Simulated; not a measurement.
# Ge2HoAu2, a composed functional: a self-consistent calculation at fixed positions

Program: an electronic-structure code (development build), plane waves with its own PAW datasets. The cell is a known structure type with other elements put in, at an estimated volume. It was generated, and needn't be a real material.

## Input

Lengths are in Å, energies in eV and positions fractional. Keys for the starting density, mixing and convergence are left out.

```yaml
crystal:
  lattice:
    - [0.0, 4.354385, 0.0]
    - [4.354385, 0.0, 0.0]
    - [2.177193, 2.177193, -5.175586]
  atoms:
    - { symbol: Ge, position: [0.3765, 0.3765, 0.247] }
    - { symbol: Ge, position: [0.6235, 0.6235, 0.753] }
    - { symbol: Ho, position: [0.0, 0.0, 0.0] }
    - { symbol: Au, position: [0.75, 0.25, 0.5] }
    - { symbol: Au, position: [0.25, 0.75, 0.5] }
kpoints:
  mp_grid: { grid: [5, 5, 4], shift: [0.5, 0.5, 0.5] }
magnetization:
  spin_polarized: false
scf:
  occupations: { method: fermi_dirac }
  lower_state_search: standard
hamiltonian:
  pseudopotentials: { kind: paw }
  xc: { exchange: r2scan, correlation: pbesol }
basis:
  ecutwfc: 500
```

## Result

- Free energy: -46312.8698 eV per cell, -9262.5740 eV per atom (its zero depends on the PAW datasets)
- Energy extrapolated to zero smearing: -46312.6712 eV per cell
- Valence electrons: 87
- k-points at the start of the run: 50 (the crystal's symmetry wasn't imposed)
- Spin: not polarised

Electrons near each atom are the smooth valence density's integral over a sphere (radii in Å: Ge 1.40, Ho 1.40, Au 1.40). The spheres may overlap, only waves up to 11 Å⁻¹ are summed, and the values aren't ionic charges.

| Atom | Electrons |
|---|---|
| Ge 1 | 13.24 |
| Ge 2 | 13.24 |
| Ho 3 | 18.79 |
| Au 4 | 18.08 |
| Au 5 | 18.08 |

Long-wave Fourier components of the smooth valence density, as its integral over the cell times exp(-iG·r), in electrons:

| h k l | d, Å | Re | Im |
|---|---|---|---|
| 0 0 1 | 5.176 | -13.9 | 0.00 |
| 1 -1 0 | 3.079 | 9.34 | 0.00 |
| 1 1 1 | 3.079 | 9.33 | 0.00 |
| 0 1 2 | 2.704 | 25.0 | 0.00 |
| 1 0 2 | 2.704 | 25.0 | 0.00 |
| 0 1 -1 | 2.704 | 25.0 | 0.00 |
| 1 0 -1 | 2.704 | 25.0 | 0.00 |
| 1 1 2 | 2.646 | 33.5 | 0.00 |
| 1 -1 1 | 2.646 | 33.5 | 0.00 |
| 1 -1 -1 | 2.646 | 33.5 | 0.00 |
| 1 1 0 | 2.646 | 33.5 | 0.00 |
| 0 0 2 | 2.588 | 14.6 | 0.00 |
| 0 2 1 | 2.177 | 42.0 | 0.00 |
| 2 0 1 | 2.177 | 42.0 | 0.00 |

This state isn't known to be the ground state.
